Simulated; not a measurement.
# Mn8P8Li8, PBE: a self-consistent calculation at fixed positions

Program: an electronic-structure code (development build), plane waves with its own PAW datasets. The cell is strained, with displaced atoms. It was generated, and needn't be a real material.

## Input

Lengths are in Å, energies in eV and positions fractional. Keys for the starting density, mixing and convergence are left out.

```yaml
crystal:
  lattice:
    - [8.103607, 4.226135, -0.032628]
    - [-0.008652, 8.469574, -0.077626]
    - [0.004457, -0.055942, 5.946484]
  atoms:
    - { symbol: Mn, position: [0.990922, 0.004594, 0.983238] }
    - { symbol: Mn, position: [0.013682, 0.495743, 0.009817] }
    - { symbol: Mn, position: [0.505638, 0.2571, 0.005787] }
    - { symbol: Mn, position: [0.514546, 0.745646, 0.99854] }
    - { symbol: Mn, position: [0.234913, 0.137108, 0.013892] }
    - { symbol: Mn, position: [0.23779, 0.629722, 0.976507] }
    - { symbol: Mn, position: [0.754496, 0.380574, 0.997852] }
    - { symbol: Mn, position: [0.746899, 0.878698, 0.004095] }
    - { symbol: P, position: [0.013026, 0.235628, 0.771748] }
    - { symbol: P, position: [0.99688, 0.756668, 0.754599] }
    - { symbol: P, position: [0.505523, 0.984381, 0.774556] }
    - { symbol: P, position: [0.502896, 0.505992, 0.770347] }
    - { symbol: P, position: [0.242531, 0.374303, 0.238597] }
    - { symbol: P, position: [0.254673, 0.87294, 0.223645] }
    - { symbol: P, position: [0.748035, 0.129765, 0.218826] }
    - { symbol: P, position: [0.761644, 0.636166, 0.236119] }
    - { symbol: Li, position: [0.012107, 0.990138, 0.495287] }
    - { symbol: Li, position: [0.99796, 0.504796, 0.488492] }
    - { symbol: Li, position: [0.497221, 0.24956, 0.503971] }
    - { symbol: Li, position: [0.500461, 0.747499, 0.499184] }
    - { symbol: Li, position: [0.233094, 0.131162, 0.496365] }
    - { symbol: Li, position: [0.249321, 0.61325, 0.507803] }
    - { symbol: Li, position: [0.765646, 0.363125, 0.477474] }
    - { symbol: Li, position: [0.738031, 0.89771, 0.477139] }
kpoints:
  mp_grid: { grid: [3, 3, 3], shift: [0.0, 0.0, 0.5] }
magnetization:
  spin_polarized: false
scf:
  occupations: { method: cold, width: 0.0319 }
  lower_state_search: "off"
hamiltonian:
  pseudopotentials: { kind: paw }
  xc: pbe
basis:
  ecutwfc: 420
```

## Result

- Free energy: -38877.6212 eV per cell, -1619.9009 eV per atom (its zero depends on the PAW datasets)
- Energy extrapolated to zero smearing: -38877.6208 eV per cell
- Valence electrons: 184
- k-points at the start of the run: 14
- Spin: not polarised

Electrons near each atom are the smooth valence density's integral over a sphere (radii in Å: Mn 1.40, P 1.39, Li 1.40). The spheres may overlap, only waves up to 11 Å⁻¹ are summed, and the values aren't ionic charges.

| Atom | Electrons |
|---|---|
| Mn 1 | 14.41 |
| Mn 2 | 14.41 |
| Mn 3 | 14.31 |
| Mn 4 | 14.41 |
| Mn 5 | 14.43 |
| Mn 6 | 14.34 |
| Mn 7 | 14.32 |
| Mn 8 | 14.44 |
| P 9 | 4.66 |
| P 10 | 4.60 |
| P 11 | 4.54 |
| P 12 | 4.58 |
| P 13 | 4.65 |
| P 14 | 4.51 |
| P 15 | 4.67 |
| P 16 | 4.61 |
| Li 17 | 2.74 |
| Li 18 | 2.80 |
| Li 19 | 2.66 |
| Li 20 | 2.72 |
| Li 21 | 2.76 |
| Li 22 | 2.74 |
| Li 23 | 2.66 |
| Li 24 | 2.76 |

Long-wave Fourier components of the smooth valence density, as its integral over the cell times exp(-iG·r), in electrons:

| h k l | d, Å | Re | Im |
|---|---|---|---|
| 1 0 0 | 8.108 | 3.24 | 1.22 |
| 0 1 0 | 7.513 | -0.81 | -0.72 |
| 1 1 0 | 7.500 | -1.04 | 0.71 |
| 0 0 1 | 5.946 | 91.4 | 0.04 |
| 1 0 1 | 4.798 | 3.02 | 2.32 |
| 1 0 -1 | 4.791 | -0.02 | 1.50 |
| 0 1 -1 | 4.702 | 1.93 | -1.17 |
| 1 1 -1 | 4.695 | 0.51 | -5.00 |
| 1 1 1 | 4.624 | -1.26 | 5.55 |
| 0 1 1 | 4.624 | -3.84 | -0.96 |
| 1 -1 0 | 4.561 | 2.10 | 4.51 |
| 2 1 0 | 4.552 | 0.58 | 1.62 |
| 1 2 0 | 4.234 | 0.06 | -1.29 |
| 2 0 0 | 4.054 | -0.04 | -8.76 |

This state isn't known to be the ground state.
